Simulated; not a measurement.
# Si2LuPt2, PBE: a self-consistent calculation at fixed positions

Program: an electronic-structure code (development build), plane waves with its own PAW datasets. The cell is a slab in vacuum. It was generated, and needn't be a real material.

## Input

Lengths are in Å, energies in eV and positions fractional. Keys for the starting density, mixing and convergence are left out.

```yaml
crystal:
  lattice:
    - [3.976621, 0.0, 0.0]
    - [-1.903758, -5.200028, 0.0]
    - [0.0, 0.0, 14.858834]
  atoms:
    - { symbol: Si, position: [0.444813, 0.893446, 0.125685] }
    - { symbol: Si, position: [0.697668, 0.322398, 0.04858] }
    - { symbol: Lu, position: [0.151311, 0.254417, 0.222136] }
    - { symbol: Pt, position: [0.25901, 0.53058, 0.028003] }
    - { symbol: Pt, position: [0.831598, 0.662275, 0.159118] }
kpoints:
  mp_grid: { grid: [5, 4, 1], shift: [0.5, 0.5, 0.0] }
magnetization:
  spin_polarized: false
scf:
  occupations: { method: fermi_dirac }
  lower_state_search: "off"
hamiltonian:
  pseudopotentials: { kind: paw }
  xc: pbe
basis:
  ecutwfc: 420
```

## Result

- Free energy: -41050.3665 eV per cell, -8210.0733 eV per atom (its zero depends on the PAW datasets)
- Energy extrapolated to zero smearing: -41050.3146 eV per cell
- Valence electrons: 69
- k-points at the start of the run: 10
- Spin: not polarised

Electrons near each atom are the smooth valence density's integral over a sphere (radii in Å: Si 1.40, Lu 1.40, Pt 1.40). The spheres may overlap, only waves up to 11 Å⁻¹ are summed, and the values aren't ionic charges.

| Atom | Electrons |
|---|---|
| Si 1 | 3.70 |
| Si 2 | 3.88 |
| Lu 3 | 22.67 |
| Pt 4 | 17.21 |
| Pt 5 | 17.18 |

Long-wave Fourier components of the smooth valence density, as its integral over the cell times exp(-iG·r), in electrons:

| h k l | d, Å | Re | Im |
|---|---|---|---|
| 0 0 1 | 14.859 | 37.5 | -45.8 |
| 0 0 2 | 7.429 | -10.5 | -33.8 |
| 0 1 0 | 5.200 | -22.4 | -6.25 |
| 0 0 3 | 4.953 | -13.0 | 5.10 |
| 0 1 1 | 4.908 | -27.2 | 13.3 |
| 0 1 -1 | 4.908 | -9.08 | -3.89 |
| 0 1 2 | 4.260 | -5.11 | 25.0 |
| 0 1 -2 | 4.260 | -14.7 | 4.40 |
| 1 0 0 | 3.734 | 14.5 | -16.0 |
| 0 0 4 | 3.715 | 14.9 | 12.3 |
| 1 -1 0 | 3.694 | 16.8 | 12.1 |
| 1 0 1 | 3.622 | -4.76 | -22.6 |
| 1 0 -1 | 3.622 | 10.9 | 6.45 |
| 0 1 3 | 3.586 | 13.2 | 5.86 |

This state isn't known to be the ground state.
